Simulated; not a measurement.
# Mn2W2O8, r2SCAN: a self-consistent calculation at fixed positions

Program: an electronic-structure code (development build), plane waves with its own PAW datasets. The cell is strained, with displaced atoms. It was generated, and needn't be a real material.

## Input

Lengths are in Å, energies in eV and positions fractional. Keys for the starting density, mixing and convergence are left out.

```yaml
crystal:
  lattice:
    - [4.776751, -0.002907, 0.009331]
    - [-0.003467, 5.720747, 0.06173]
    - [-0.088619, 0.053567, 4.945303]
  atoms:
    - { symbol: Mn, position: [0.50632, 0.687192, 0.236975] }
    - { symbol: Mn, position: [0.504743, 0.321671, 0.737301] }
    - { symbol: W, position: [0.001396, 0.180147, 0.248634] }
    - { symbol: W, position: [0.996307, 0.826201, 0.756543] }
    - { symbol: O, position: [0.225889, 0.100506, 0.940339] }
    - { symbol: O, position: [0.781343, 0.107916, 0.539703] }
    - { symbol: O, position: [0.791584, 0.906044, 0.055731] }
    - { symbol: O, position: [0.213099, 0.900338, 0.455869] }
    - { symbol: O, position: [0.238449, 0.371811, 0.392616] }
    - { symbol: O, position: [0.746133, 0.380885, 0.110345] }
    - { symbol: O, position: [0.741018, 0.627744, 0.607903] }
    - { symbol: O, position: [0.235866, 0.630053, 0.893401] }
kpoints:
  mp_grid: { grid: [4, 3, 4], shift: [0.0, 0.5, 0.0] }
magnetization:
  spin_polarized: false
scf:
  occupations: { method: cold, width: 0.0536 }
  lower_state_search: "off"
hamiltonian:
  pseudopotentials: { kind: paw }
  xc: r2scan
basis:
  ecutwfc: 500
```

## Result

- Free energy: -33150.0966 eV per cell, -2762.5081 eV per atom (its zero depends on the PAW datasets)
- Energy extrapolated to zero smearing: -33150.0950 eV per cell
- Valence electrons: 106
- k-points at the start of the run: 26
- Spin: not polarised

Electrons near each atom are the smooth valence density's integral over a sphere (radii in Å: Mn 1.40, W 1.40, O 0.95). The spheres may overlap, only waves up to 11 Å⁻¹ are summed, and the values aren't ionic charges.

| Atom | Electrons |
|---|---|
| Mn 1 | 14.20 |
| Mn 2 | 14.25 |
| W 3 | 13.92 |
| W 4 | 13.92 |
| O 5 | 5.80 |
| O 6 | 5.86 |
| O 7 | 5.87 |
| O 8 | 5.83 |
| O 9 | 5.85 |
| O 10 | 5.79 |
| O 11 | 5.78 |
| O 12 | 5.86 |

Long-wave Fourier components of the smooth valence density, as the integral over the cell of the density times exp(-iG·r), in electrons:

| h k l | d, Å | Re | Im |
|---|---|---|---|
| 0 1 0 | 5.720 | 1.45 | -0.06 |
| 0 0 1 | 4.945 | 0.14 | -0.11 |
| 1 0 0 | 4.776 | 0.23 | 0.99 |
| 0 1 1 | 3.781 | 0.06 | 2.12 |
| 0 1 -1 | 3.701 | 0.09 | 2.43 |
| 1 -1 0 | 3.668 | 20.1 | -0.54 |
| 1 1 0 | 3.665 | 19.7 | -0.80 |
| 1 0 -1 | 3.463 | -0.38 | 0.14 |
| 1 0 1 | 3.408 | 1.22 | -0.46 |
| 1 -1 -1 | 2.983 | -31.3 | 0.39 |
| 1 1 1 | 2.946 | -30.0 | 0.60 |
| 1 1 -1 | 2.942 | 29.9 | -1.58 |
| 1 -1 1 | 2.910 | 30.7 | 0.62 |
| 0 2 0 | 2.860 | -16.7 | 0.82 |

This state isn't known to be the ground state. Spin polarisation was switched off, and a magnetic state may lie much lower.
